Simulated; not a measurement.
# PF2Fe, PBE +U: a self-consistent calculation at fixed positions

Program: an electronic-structure code (development build), plane waves with its own PAW datasets. The cell is a known structure type with other elements put in, then strained and with its atoms displaced. It was generated, and needn't be a real material.

## Input

Lengths are in Å, energies in eV and positions fractional. Keys for the starting density, mixing and convergence are left out.

```yaml
crystal:
  lattice:
    - [3.095388, 0.060233, -0.039755]
    - [-1.495531, 2.585719, -0.03007]
    - [-1.611366, 0.724228, 6.39104]
  atoms:
    - { symbol: P, position: [0.970427, 0.998179, 0.997389] }
    - { symbol: F, position: [0.053932, 0.844009, 0.31185] }
    - { symbol: F, position: [0.887666, 0.120037, 0.658112] }
    - { symbol: Fe, position: [0.541747, 0.568727, 0.49584] }
kpoints:
  mp_grid: { grid: [7, 7, 3], shift: [0.5, 0.5, 0.5] }
magnetization:
  spin_polarized: true
scf:
  occupations: { method: gaussian, width: 0.1778 }
hamiltonian:
  pseudopotentials: { kind: paw }
  xc: pbe
  hubbard:
    projectors: all-electron-ortho-atomic
    sites: [{ species: Fe, l: d, u_eff: 4.74 }]
basis:
  ecutwfc: 420
```

## Result

- Free energy: -6848.3496 eV per cell, -1712.0874 eV per atom (its zero depends on the PAW datasets)
- Energy extrapolated to zero smearing: -6848.3391 eV per cell
- Valence electrons: 35
- k-points at the start of the run: 74
- Spin: collinear
- Total spin moment of the cell: about 3.7 μB

Electrons near each atom are the smooth valence density's integral over a sphere (radii in Å: P 1.39, F 0.96, Fe 1.40). The spheres may overlap, only waves up to 11 Å⁻¹ are summed, and the values aren't ionic charges. The spin moments are the program's own, from other spheres that don't overlap.

| Atom | Electrons | Spin moment, μB |
|---|---|---|
| P 1 | 4.08 | 0.00 |
| F 2 | 6.75 | 0.05 |
| F 3 | 6.78 | 0.07 |
| Fe 4 | 15.75 | 3.00 |

Eigenvalues of the Hubbard occupation matrices (spin up; spin down):

- Fe 4 3d: 0.99 0.99 1.00 1.00 1.00; 0.03 0.06 0.07 0.36 0.98

Long-wave Fourier components of the smooth valence density, as its integral over the cell times exp(-iG·r), in electrons:

| h k l | d, Å | Re | Im |
|---|---|---|---|
| 0 0 1 | 6.383 | -16.7 | -0.88 |
| 0 0 2 | 3.192 | 7.63 | -0.48 |
| 1 0 0 | 2.666 | -0.59 | 4.59 |
| 1 0 -1 | 2.634 | 11.5 | -2.81 |
| 0 1 0 | 2.602 | -2.04 | 5.10 |
| 1 -1 -1 | 2.594 | -1.47 | -1.54 |
| 1 -1 0 | 2.523 | 12.7 | 2.03 |
| 0 1 1 | 2.498 | 13.8 | -3.24 |
| 0 1 -1 | 2.330 | 0.40 | -4.47 |
| 1 0 1 | 2.317 | 2.68 | -4.28 |
| 1 -1 -2 | 2.299 | 1.93 | 2.19 |
| 1 0 -2 | 2.255 | -16.4 | 3.05 |
| 1 -1 1 | 2.159 | -16.5 | -3.01 |
| 0 0 3 | 2.128 | -0.23 | 1.72 |

This state isn't known to be the ground state.
